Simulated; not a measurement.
# Ba2Si2Zn2, PBEsol: a self-consistent calculation at fixed positions

Program: an electronic-structure code (development build), plane waves with its own PAW datasets. The cell is strained, with displaced atoms. It was generated, and needn't be a real material.

## Input

Lengths are in Å, energies in eV and positions fractional. Keys for the starting density, mixing and convergence are left out.

```yaml
crystal:
  lattice:
    - [2.24446, 3.796597, 0.006307]
    - [-2.21252, 3.778156, -0.041957]
    - [0.106529, -0.045429, 9.985323]
  atoms:
    - { symbol: Ba, position: [0.005439, 0.982178, 0.001167] }
    - { symbol: Ba, position: [0.992996, 0.002332, 0.499912] }
    - { symbol: Si, position: [0.344679, 0.333752, 0.25162] }
    - { symbol: Si, position: [0.660376, 0.679454, 0.749908] }
    - { symbol: Zn, position: [0.332132, 0.337083, 0.746473] }
    - { symbol: Zn, position: [0.688084, 0.655479, 0.251476] }
kpoints:
  mp_grid: { grid: [5, 5, 2], shift: [0.0, 0.5, 0.5] }
magnetization:
  spin_polarized: false
scf:
  occupations: { method: fermi_dirac }
  lower_state_search: "off"
hamiltonian:
  pseudopotentials: { kind: paw }
  xc: pbesol
basis:
  ecutwfc: 420
```

## Result

- Free energy: -19532.2955 eV per cell, -3255.3826 eV per atom (its zero depends on the PAW datasets)
- Energy extrapolated to zero smearing: -19532.2617 eV per cell
- Valence electrons: 52
- k-points at the start of the run: 25
- Spin: not polarised

Electrons near each atom are the smooth valence density's integral over a sphere (radii in Å: Ba 1.40, Si 1.40, Zn 1.40). The spheres may overlap, only waves up to 11 Å⁻¹ are summed, and the values aren't ionic charges.

| Atom | Electrons |
|---|---|
| Ba 1 | 7.35 |
| Ba 2 | 7.35 |
| Si 3 | 3.16 |
| Si 4 | 3.16 |
| Zn 5 | 11.27 |
| Zn 6 | 11.27 |

Long-wave Fourier components of the smooth valence density, as the integral over the cell of the density times exp(-iG·r), in electrons:

| h k l | d, Å | Re | Im |
|---|---|---|---|
| 0 0 1 | 9.983 | -0.41 | -0.07 |
| 0 0 2 | 4.992 | -13.2 | -0.30 |
| 1 0 0 | 3.855 | -0.47 | 0.61 |
| 0 1 0 | 3.826 | -2.13 | 0.32 |
| 1 1 0 | 3.787 | -1.89 | 1.03 |
| 1 0 1 | 3.613 | 13.8 | -1.29 |
| 0 1 -1 | 3.601 | -12.4 | 0.24 |
| 1 0 -1 | 3.580 | -13.5 | 0.80 |
| 1 1 -1 | 3.552 | 12.9 | -0.33 |
| 0 1 1 | 3.546 | 12.6 | 1.14 |
| 1 1 1 | 3.530 | -12.6 | 0.52 |
| 0 0 3 | 3.328 | 0.88 | -0.08 |
| 1 0 2 | 3.072 | 15.3 | -0.40 |
| 0 1 -2 | 3.072 | 17.8 | 0.46 |

This state isn't known to be the ground state.
